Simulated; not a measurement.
# NdZn, PBE: a self-consistent calculation at fixed positions

Program: an electronic-structure code (development build), plane waves with its own PAW datasets. The cell is a known structure type with other elements put in, then strained and with its atoms displaced. It was generated, and needn't be a real material.

## Input

Lengths are in Å, energies in eV and positions fractional. Keys for the starting density, mixing and convergence are left out.

```yaml
crystal:
  lattice:
    - [3.511404, 0.052759, 0.090006]
    - [0.052759, 3.465081, -0.043855]
    - [0.090006, -0.043855, 3.678051]
  atoms:
    - { symbol: Nd, position: [0.993782, 0.987471, 0.059648] }
    - { symbol: Zn, position: [0.540799, 0.497337, 0.515141] }
kpoints:
  mp_grid: { grid: [5, 5, 5], shift: [0.0, 0.5, 0.5] }
magnetization:
  spin_polarized: false
scf:
  occupations: { method: fermi_dirac }
  lower_state_search: "off"
hamiltonian:
  pseudopotentials: { kind: paw }
  xc: pbe
basis:
  ecutwfc: 420
```

## Result

- Free energy: -10648.8823 eV per cell, -5324.4411 eV per atom (its zero depends on the PAW datasets)
- Energy extrapolated to zero smearing: -10648.6014 eV per cell
- Valence electrons: 26
- k-points at the start of the run: 63
- Spin: not polarised

Electrons near each atom are the smooth valence density's integral over a sphere (radii in Å: Nd 1.40, Zn 1.40). The spheres may overlap, only waves up to 11 Å⁻¹ are summed, and the values aren't ionic charges.

| Atom | Electrons |
|---|---|
| Nd 1 | 11.64 |
| Zn 2 | 11.34 |

Long-wave Fourier components of the smooth valence density, as its integral over the cell times exp(-iG·r), in electrons:

| h k l | d, Å | Re | Im |
|---|---|---|---|
| 0 0 1 | 3.674 | -1.73 | -2.13 |
| 1 0 0 | 3.507 | -1.09 | 2.66 |
| 0 1 0 | 3.463 | -1.46 | 0.45 |
| 1 0 1 | 2.603 | 12.3 | -4.41 |
| 0 1 -1 | 2.553 | 12.2 | 3.11 |
| 1 1 0 | 2.503 | 12.3 | -1.20 |
| 0 1 1 | 2.488 | 12.2 | -2.02 |
| 1 0 -1 | 2.475 | 11.8 | 0.77 |
| 1 -1 0 | 2.427 | 11.8 | -2.18 |
| 1 1 1 | 2.086 | -2.69 | 1.23 |
| 1 -1 1 | 2.076 | -2.82 | 0.91 |
| 1 1 -1 | 2.052 | -3.32 | 2.57 |
| 1 -1 -1 | 1.977 | -3.17 | 2.14 |
| 0 0 2 | 1.837 | 7.59 | -2.81 |

This state isn't known to be the ground state.
